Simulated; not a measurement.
# BaSm2NiC5, PBE: a self-consistent calculation at fixed positions

Program: an electronic-structure code (development build), plane waves with its own PAW datasets. The cell is a known structure type with other elements put in, then strained and with its atoms displaced. It was generated, and needn't be a real material.

## Input

Lengths are in Å, energies in eV and positions fractional. Keys for the starting density, mixing and convergence are left out.

```yaml
crystal:
  lattice:
    - [-0.000423, 5.785253, -0.01347]
    - [3.714891, -0.000274, -0.094783]
    - [2.00117, 2.905741, -5.724707]
  atoms:
    - { symbol: Ba, position: [0.994302, 0.035072, 0.010592] }
    - { symbol: Sm, position: [0.691752, 0.191664, 0.597083] }
    - { symbol: Sm, position: [0.292623, 0.786713, 0.399709] }
    - { symbol: Ni, position: [0.50712, 0.517316, 0.974454] }
    - { symbol: C, position: [0.059098, 0.351338, 0.309628] }
    - { symbol: C, position: [0.58771, 0.357445, 0.256381] }
    - { symbol: C, position: [0.874042, 0.647552, 0.709493] }
    - { symbol: C, position: [0.425171, 0.673795, 0.721626] }
    - { symbol: C, position: [0.502804, 0.031551, 0.026608] }
kpoints:
  mp_grid: { grid: [4, 5, 3], shift: [0.5, 0.0, 0.5] }
magnetization:
  spin_polarized: false
scf:
  occupations: { method: fermi_dirac }
  lower_state_search: "off"
hamiltonian:
  pseudopotentials: { kind: paw }
  xc: pbe
basis:
  ecutwfc: 420
```

## Result

- Free energy: -29517.0949 eV per cell, -3279.6772 eV per atom (its zero depends on the PAW datasets)
- Energy extrapolated to zero smearing: -29516.6630 eV per cell
- Valence electrons: 80
- k-points at the start of the run: 30
- Spin: not polarised

Electrons near each atom are the smooth valence density's integral over a sphere (radii in Å: Ba 1.40, Sm 1.40, Ni 1.38, C 1.06). The spheres may overlap, only waves up to 11 Å⁻¹ are summed, and the values aren't ionic charges.

| Atom | Electrons |
|---|---|
| Ba 1 | 7.52 |
| Sm 2 | 14.37 |
| Sm 3 | 14.19 |
| Ni 4 | 18.91 |
| C 5 | 3.60 |
| C 6 | 3.55 |
| C 7 | 3.58 |
| C 8 | 3.72 |
| C 9 | 3.92 |

Long-wave Fourier components of the smooth valence density, as its integral over the cell times exp(-iG·r), in electrons:

| h k l | d, Å | Re | Im |
|---|---|---|---|
| 0 0 1 | 5.665 | 2.45 | 1.42 |
| 1 0 1 | 5.162 | -21.4 | -2.61 |
| 1 0 0 | 5.143 | -20.9 | 2.07 |
| 0 1 1 | 3.581 | -8.68 | -2.23 |
| 0 1 0 | 3.475 | -7.65 | 0.77 |
| 1 0 2 | 3.169 | 4.68 | -2.05 |
| 1 0 -1 | 3.156 | 1.73 | 3.91 |
| 1 -1 0 | 3.124 | -3.15 | 1.74 |
| 1 1 1 | 3.123 | -1.21 | -2.30 |
| 2 0 1 | 2.893 | 26.9 | 0.78 |
| 0 0 2 | 2.833 | 15.0 | 2.98 |
| 1 1 2 | 2.789 | 26.6 | 4.59 |
| 1 -1 -1 | 2.784 | 27.0 | -2.58 |
| 0 1 2 | 2.717 | -13.6 | -6.28 |

This state isn't known to be the ground state.
